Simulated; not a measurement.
# Nb2Cr4, r2SCAN0: a self-consistent calculation at fixed positions

Program: an electronic-structure code (development build), plane waves with its own PAW datasets. The cell is strained, with displaced atoms. It was generated, and needn't be a real material.

## Input

Lengths are in Å, energies in eV and positions fractional. Keys for the starting density, mixing and convergence are left out.

```yaml
crystal:
  lattice:
    - [0.077636, 3.559644, 3.573122]
    - [3.556173, 0.147773, 3.502985]
    - [3.620843, 3.554178, 0.083103]
  atoms:
    - { symbol: Nb, position: [0.991742, 0.943732, 0.039726] }
    - { symbol: Nb, position: [0.235493, 0.261069, 0.243586] }
    - { symbol: Cr, position: [0.606045, 0.598241, 0.636588] }
    - { symbol: Cr, position: [0.127634, 0.630007, 0.57589] }
    - { symbol: Cr, position: [0.632965, 0.611232, 0.106108] }
    - { symbol: Cr, position: [0.646336, 0.129702, 0.638219] }
kpoints:
  mp_grid: { grid: [3, 3, 3], shift: [0, 0, 0] }
magnetization:
  spin_polarized: false
scf:
  occupations: { method: methfessel_paxton, width: 0.0112 }
hamiltonian:
  pseudopotentials: { kind: paw }
  xc: r2scan0
basis:
  ecutwfc: 500
```

## Result

The hybrid ran on the mesh above. Its free energy and density were then corrected to a 5×5×5 mesh, by adding the change that an r2SCAN run showed between the two meshes.

- Free energy: -22641.8892 eV per cell, -3773.6482 eV per atom (its zero depends on the PAW datasets)
- Valence electrons: 82
- k-points at the start of the run: 14
- Spin: not polarised

Electrons near each atom are the smooth valence density's integral over a sphere (radii in Å: Nb 1.40, Cr 1.40). The spheres may overlap, only waves up to 11 Å⁻¹ are summed, and the values aren't ionic charges.

| Atom | Electrons |
|---|---|
| Nb 1 | 11.32 |
| Nb 2 | 11.29 |
| Cr 3 | 13.89 |
| Cr 4 | 13.88 |
| Cr 5 | 13.85 |
| Cr 6 | 13.94 |

Long-wave Fourier components of the smooth valence density, as its integral over the cell times exp(-iG·r), in electrons:

| h k l | d, Å | Re | Im |
|---|---|---|---|
| 1 1 1 | 4.171 | -7.43 | -4.66 |
| 1 0 0 | 4.051 | -5.48 | 7.55 |
| 0 0 1 | 4.040 | -6.59 | 4.02 |
| 0 1 0 | 3.942 | -9.79 | 7.77 |
| 0 1 1 | 3.547 | 2.88 | 1.23 |
| 1 1 0 | 3.494 | 4.88 | 3.24 |
| 1 0 1 | 3.478 | -5.53 | -2.83 |
| 1 1 2 | 2.535 | 9.40 | -1.61 |
| 2 1 1 | 2.521 | 10.6 | -4.95 |
| 1 2 1 | 2.492 | 10.3 | 5.46 |
| 1 0 -1 | 2.486 | 10.6 | 6.91 |
| 1 -1 0 | 2.435 | 9.82 | -1.49 |
| 0 1 -1 | 2.413 | 8.42 | 1.42 |
| 1 2 2 | 2.167 | 13.0 | -14.0 |

This state isn't known to be the ground state.
